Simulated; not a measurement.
# Ag5Ba2CrS6, r2SCAN: a self-consistent calculation at fixed positions

Program: an electronic-structure code (development build), plane waves with its own PAW datasets. The cell is a known structure type with other elements put in, at an estimated volume. It was generated, and needn't be a real material.

## Input

Lengths are in Å, energies in eV and positions fractional. Keys for the starting density, mixing and convergence are left out.

```yaml
crystal:
  lattice:
    - [0.0, 4.205075, 0.0]
    - [6.915156, -2.102538, 0.0]
    - [0.934911, 0.0, -11.110297]
  atoms:
    - { symbol: Ag, position: [0.01946, 0.03892, 0.7454] }
    - { symbol: Ag, position: [0.98054, 0.96108, 0.2546] }
    - { symbol: Ag, position: [0.0, 0.0, 0.0] }
    - { symbol: Ba, position: [0.25106, 0.50212, 0.29239] }
    - { symbol: Ba, position: [0.74894, 0.49788, 0.70761] }
    - { symbol: Cr, position: [0.5, 0.0, 0.5] }
    - { symbol: S, position: [0.157, 0.314, 0.8984] }
    - { symbol: S, position: [0.843, 0.686, 0.1016] }
    - { symbol: S, position: [0.1336, 0.2672, 0.5515] }
    - { symbol: S, position: [0.8664, 0.7328, 0.4485] }
    - { symbol: Ag, position: [0.3505, 0.701, 0.96514] }
    - { symbol: Ag, position: [0.6495, 0.299, 0.03486] }
    - { symbol: S, position: [0.4136, 0.8272, 0.7437] }
    - { symbol: S, position: [0.5864, 0.1728, 0.2563] }
kpoints:
  mp_grid: { grid: [5, 3, 2], shift: [0.5, 0.5, 0.0] }
magnetization:
  spin_polarized: false
scf:
  occupations: { method: fermi_dirac, width: 0.0745 }
  lower_state_search: "off"
hamiltonian:
  pseudopotentials: { kind: paw }
  xc: r2scan
basis:
  ecutwfc: 500
```

## Result

- Free energy: -58774.7199 eV per cell, -4198.1943 eV per atom (its zero depends on the PAW datasets)
- Energy extrapolated to zero smearing: -58774.6420 eV per cell
- Valence electrons: 165
- k-points at the start of the run: 16
- Spin: not polarised

Electrons near each atom are the smooth valence density's integral over a sphere (radii in Å: Ag 1.40, Ba 1.40, Cr 1.40, S 1.32). The spheres may overlap, only waves up to 11 Å⁻¹ are summed, and the values aren't ionic charges.

| Atom | Electrons |
|---|---|
| Ag 1 | 18.07 |
| Ag 2 | 18.07 |
| Ag 3 | 18.20 |
| Ba 4 | 7.35 |
| Ba 5 | 7.35 |
| Cr 6 | 12.50 |
| S 7 | 5.43 |
| S 8 | 5.43 |
| S 9 | 5.25 |
| S 10 | 5.25 |
| Ag 11 | 18.03 |
| Ag 12 | 18.03 |
| S 13 | 5.34 |
| S 14 | 5.34 |

Long-wave Fourier components of the smooth valence density, as its integral over the cell times exp(-iG·r), in electrons:

| h k l | d, Å | Re | Im |
|---|---|---|---|
| 0 0 1 | 11.110 | 32.8 | 0.00 |
| 0 1 0 | 6.891 | 37.4 | 0.00 |
| 0 1 1 | 6.089 | -3.60 | 0.00 |
| 0 1 -1 | 5.648 | -5.89 | 0.00 |
| 0 0 2 | 5.555 | 14.6 | 0.00 |
| 0 1 2 | 4.514 | -17.7 | 0.00 |
| 0 1 -2 | 4.158 | 2.31 | 0.00 |
| 1 0 0 | 4.022 | 18.9 | 0.00 |
| 1 -1 0 | 4.022 | 18.9 | 0.00 |
| 1 -1 -1 | 3.812 | 14.7 | 0.00 |
| 1 0 1 | 3.812 | 14.7 | 0.00 |
| 1 0 -1 | 3.753 | -2.20 | 0.00 |
| 1 -1 1 | 3.753 | -2.20 | 0.00 |
| 0 0 3 | 3.703 | 30.3 | 0.00 |

This state isn't known to be the ground state.
